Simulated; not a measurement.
# YPd2Al3, a composed functional: a self-consistent calculation at fixed positions

Program: an electronic-structure code (development build), plane waves with its own PAW datasets. The cell is a known structure type with other elements put in, at an estimated volume. It was generated, and needn't be a real material.

## Input

Lengths are in Å, energies in eV and positions fractional. Keys for the starting density, mixing and convergence are left out.

```yaml
crystal:
  lattice:
    - [5.355639, 0.0, 0.0]
    - [-2.67782, 4.638124, 0.0]
    - [0.0, 0.0, 4.165508]
  atoms:
    - { symbol: "Y", position: [0.0, 0.0, 0.0] }
    - { symbol: Pd, position: [0.3333, 0.6667, 0.0] }
    - { symbol: Pd, position: [0.6666, 0.3333, 0.0] }
    - { symbol: Al, position: [0.5, 0.0, 0.5] }
    - { symbol: Al, position: [0.5, 0.5, 0.5] }
    - { symbol: Al, position: [0.0, 0.5, 0.5] }
kpoints:
  mp_grid: { grid: [4, 4, 4], shift: [0.0, 0.0, 0.0] }
magnetization:
  spin_polarized: false
scf:
  occupations: { method: fermi_dirac, width: 0.0123 }
  lower_state_search: "off"
hamiltonian:
  pseudopotentials: { kind: paw }
  xc:
    exchange: { pbe: { weight: 1.0, kappa: 0.454, mu: 0.2496 } }
    correlation: pbe
basis:
  ecutwfc: 420
```

## Result

- Free energy: -19435.6915 eV per cell, -3239.2819 eV per atom (its zero depends on the PAW datasets)
- Energy extrapolated to zero smearing: -19435.6905 eV per cell
- Valence electrons: 56
- k-points at the start of the run: 21
- Spin: not polarised

Electrons near each atom are the smooth valence density's integral over a sphere (radii in Å: Y 1.40, Pd 1.40, Al 1.40). The spheres may overlap, only waves up to 11 Å⁻¹ are summed, and the values aren't ionic charges.

| Atom | Electrons |
|---|---|
| Y 1 | 8.83 |
| Pd 2 | 17.53 |
| Pd 3 | 17.53 |
| Al 4 | 2.38 |
| Al 5 | 2.38 |
| Al 6 | 2.38 |

Long-wave Fourier components of the smooth valence density, as its integral over the cell times exp(-iG·r), in electrons:

| h k l | d, Å | Re | Im |
|---|---|---|---|
| 0 1 0 | 4.638 | -8.73 | 0.00 |
| 1 -1 0 | 4.638 | -8.74 | 0.00 |
| 1 0 0 | 4.638 | -8.74 | 0.00 |
| 0 0 1 | 4.165 | 31.8 | 0.00 |
| 0 1 1 | 3.099 | -5.93 | 0.00 |
| 0 1 -1 | 3.099 | -5.93 | 0.00 |
| 1 0 1 | 3.099 | -5.93 | 0.00 |
| 1 0 -1 | 3.099 | -5.93 | 0.00 |
| 1 -1 1 | 3.099 | -5.93 | 0.00 |
| 1 -1 -1 | 3.099 | -5.93 | 0.00 |
| 1 -2 0 | 2.678 | 25.3 | 0.01 |
| 1 1 0 | 2.678 | 25.3 | 0.01 |
| 2 -1 0 | 2.678 | 25.3 | 0.01 |
| 0 2 0 | 2.319 | -5.25 | 0.00 |

This state isn't known to be the ground state.
